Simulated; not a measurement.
# Pb4Mg4Ba2, r2SCAN: a self-consistent calculation at fixed positions

Program: an electronic-structure code (development build), plane waves with its own PAW datasets. The cell is strained, with displaced atoms. It was generated, and needn't be a real material.

## Input

Lengths are in Å, energies in eV and positions fractional. Keys for the starting density, mixing and convergence are left out.

```yaml
crystal:
  lattice:
    - [4.901393, -0.010987, -0.092321]
    - [-0.010987, 5.055534, -0.016179]
    - [-0.223601, -0.039184, 12.22478]
  atoms:
    - { symbol: Pb, position: [0.993513, 0.501755, 0.863005] }
    - { symbol: Pb, position: [0.513055, 0.998361, 0.132844] }
    - { symbol: Mg, position: [0.996204, 0.00149, 0.00021] }
    - { symbol: Mg, position: [0.510402, 0.502338, 0.9973] }
    - { symbol: Mg, position: [0.002415, 0.493275, 0.627787] }
    - { symbol: Mg, position: [0.509245, 0.985576, 0.364564] }
    - { symbol: Ba, position: [0.992139, 0.511604, 0.249262] }
    - { symbol: Ba, position: [0.499952, 0.999004, 0.749832] }
    - { symbol: Pb, position: [0.002492, 0.004432, 0.502645] }
    - { symbol: Pb, position: [0.492643, 0.492047, 0.499142] }
kpoints:
  mp_grid: { grid: [4, 4, 2], shift: [0.0, 0.5, 0.0] }
magnetization:
  spin_polarized: false
scf:
  occupations: { method: fermi_dirac }
  lower_state_search: "off"
hamiltonian:
  pseudopotentials: { kind: paw }
  xc: r2scan
basis:
  ecutwfc: 500
```

## Result

- Free energy: -67323.0211 eV per cell, -6732.3021 eV per atom (its zero depends on the PAW datasets)
- Energy extrapolated to zero smearing: -67322.9862 eV per cell
- Valence electrons: 116
- k-points at the start of the run: 16
- Spin: not polarised

Electrons near each atom are the smooth valence density's integral over a sphere (radii in Å: Pb 1.40, Mg 1.40, Ba 1.40). The spheres may overlap, only waves up to 11 Å⁻¹ are summed, and the values aren't ionic charges.

| Atom | Electrons |
|---|---|
| Pb 1 | 12.21 |
| Pb 2 | 12.22 |
| Mg 3 | 8.83 |
| Mg 4 | 8.83 |
| Mg 5 | 8.94 |
| Mg 6 | 8.92 |
| Ba 7 | 7.34 |
| Ba 8 | 7.34 |
| Pb 9 | 12.13 |
| Pb 10 | 12.13 |

Long-wave Fourier components of the smooth valence density, as its integral over the cell times exp(-iG·r), in electrons:

| h k l | d, Å | Re | Im |
|---|---|---|---|
| 0 0 1 | 12.218 | -2.75 | 0.22 |
| 0 0 2 | 6.109 | 22.4 | -0.22 |
| 0 1 0 | 5.055 | -0.01 | 0.35 |
| 1 0 0 | 4.899 | 0.06 | 2.11 |
| 0 1 -1 | 4.682 | -0.73 | 16.9 |
| 0 1 1 | 4.661 | 1.70 | -15.4 |
| 1 0 -1 | 4.606 | -1.51 | -14.3 |
| 1 0 1 | 4.490 | 0.60 | 18.3 |
| 0 0 3 | 4.073 | -7.24 | 0.97 |
| 0 1 -2 | 3.907 | 0.79 | 2.84 |
| 1 0 -2 | 3.893 | 0.49 | -2.88 |
| 0 1 2 | 3.882 | -1.32 | -5.16 |
| 1 0 2 | 3.754 | 0.09 | 1.95 |
| 1 -1 0 | 3.526 | -8.49 | 1.36 |

This state isn't known to be the ground state.
